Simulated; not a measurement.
# Ir8H3CaNi, a composed functional +U: a self-consistent calculation at fixed positions

Program: an electronic-structure code (development build), plane waves with its own PAW datasets. The cell is a stack of two films. It was generated, and needn't be a real material.

## Input

Lengths are in Å, energies in eV and positions fractional. Keys for the starting density, mixing and convergence are left out.

```yaml
crystal:
  lattice:
    - [3.184998, 0.062797, -0.011281]
    - [0.757041, 2.895201, -0.074413]
    - [-0.064495, -0.43696, 17.518924]
  atoms:
    - { symbol: Ir, position: [0.351054, 0.467864, 0.04538], spin: 1.0 }
    - { symbol: Ir, position: [0.702221, 0.801324, 0.12955], spin: 1.0 }
    - { symbol: Ir, position: [0.029876, 0.12612, 0.220054], spin: 1.0 }
    - { symbol: Ir, position: [0.344495, 0.471724, 0.306817], spin: 1.0 }
    - { symbol: Ir, position: [0.705725, 0.785088, 0.39839], spin: 1.0 }
    - { symbol: Ir, position: [0.026387, 0.123727, 0.485352], spin: 1.0 }
    - { symbol: Ir, position: [0.34694, 0.485242, 0.579274], spin: 1.0 }
    - { symbol: Ir, position: [0.708208, 0.809549, 0.661501], spin: 1.0 }
    - { symbol: H, position: [0.731133, 0.959851, 0.793602] }
    - { symbol: H, position: [0.710884, 0.492491, 0.929505] }
    - { symbol: H, position: [0.236694, 0.463648, 0.794732] }
    - { symbol: Ca, position: [0.237027, 0.988646, 0.926188] }
    - { symbol: Ni, position: [0.730984, 0.478201, 0.795328], spin: 2.0 }
kpoints:
  mp_grid: { grid: [6, 6, 1], shift: [0.5, 0.0, 0.0] }
magnetization:
  spin_polarized: true
scf:
  occupations: { method: fermi_dirac, width: 0.0474 }
hamiltonian:
  pseudopotentials: { kind: paw }
  xc: { exchange: { b88: 0.76, rpw86: 0.24 }, correlation: pbe }
  hubbard:
    projectors: all-electron-ortho-atomic
    sites:
      - { species: Ir, l: d, u_eff: 1.43 }
      - { species: Ni, l: d, u_eff: 2.84 }
basis:
  ecutwfc: 420
```

## Result

- Free energy: -103569.6950 eV per cell, -7966.8996 eV per atom (its zero depends on the PAW datasets)
- Energy extrapolated to zero smearing: -103569.6600 eV per cell
- Valence electrons: 167
- k-points at the start of the run: 18
- Spin: collinear, with every site's spin moment under 0.01 μB

Electrons near each atom are the smooth valence density's integral over a sphere (radii in Å: Ir 1.40, H 0.66, Ca 1.40, Ni 1.38). The spheres may overlap, only waves up to 11 Å⁻¹ are summed, and the values aren't ionic charges.

| Atom | Electrons |
|---|---|
| Ir 1 | 16.51 |
| Ir 2 | 16.87 |
| Ir 3 | 16.87 |
| Ir 4 | 16.81 |
| Ir 5 | 16.81 |
| Ir 6 | 16.75 |
| Ir 7 | 16.78 |
| Ir 8 | 16.35 |
| H 9 | 0.79 |
| H 10 | 0.71 |
| H 11 | 0.71 |
| Ca 12 | 9.01 |
| Ni 13 | 18.25 |

Long-wave Fourier components of the smooth valence density, as its integral over the cell times exp(-iG·r), in electrons:

| h k l | d, Å | Re | Im |
|---|---|---|---|
| 0 0 1 | 17.502 | -13.6 | -14.4 |
| 0 0 2 | 8.751 | -2.61 | -10.9 |
| 0 0 3 | 5.834 | -4.37 | -5.93 |
| 0 0 4 | 4.376 | -3.01 | -11.8 |
| 0 0 5 | 3.501 | 10.3 | -6.99 |
| 1 0 0 | 3.066 | -7.36 | 9.36 |
| 1 0 1 | 3.023 | -19.9 | -9.59 |
| 1 0 -1 | 3.016 | 9.01 | 2.96 |
| 0 0 6 | 2.917 | -1.68 | 15.7 |
| 1 0 2 | 2.899 | -1.83 | -16.3 |
| 1 0 -2 | 2.888 | -0.54 | -24.9 |
| 0 1 0 | 2.877 | -14.8 | 7.85 |
| 0 1 -1 | 2.862 | -1.06 | 10.2 |
| 0 1 1 | 2.817 | -6.56 | -12.5 |

This state isn't known to be the ground state.
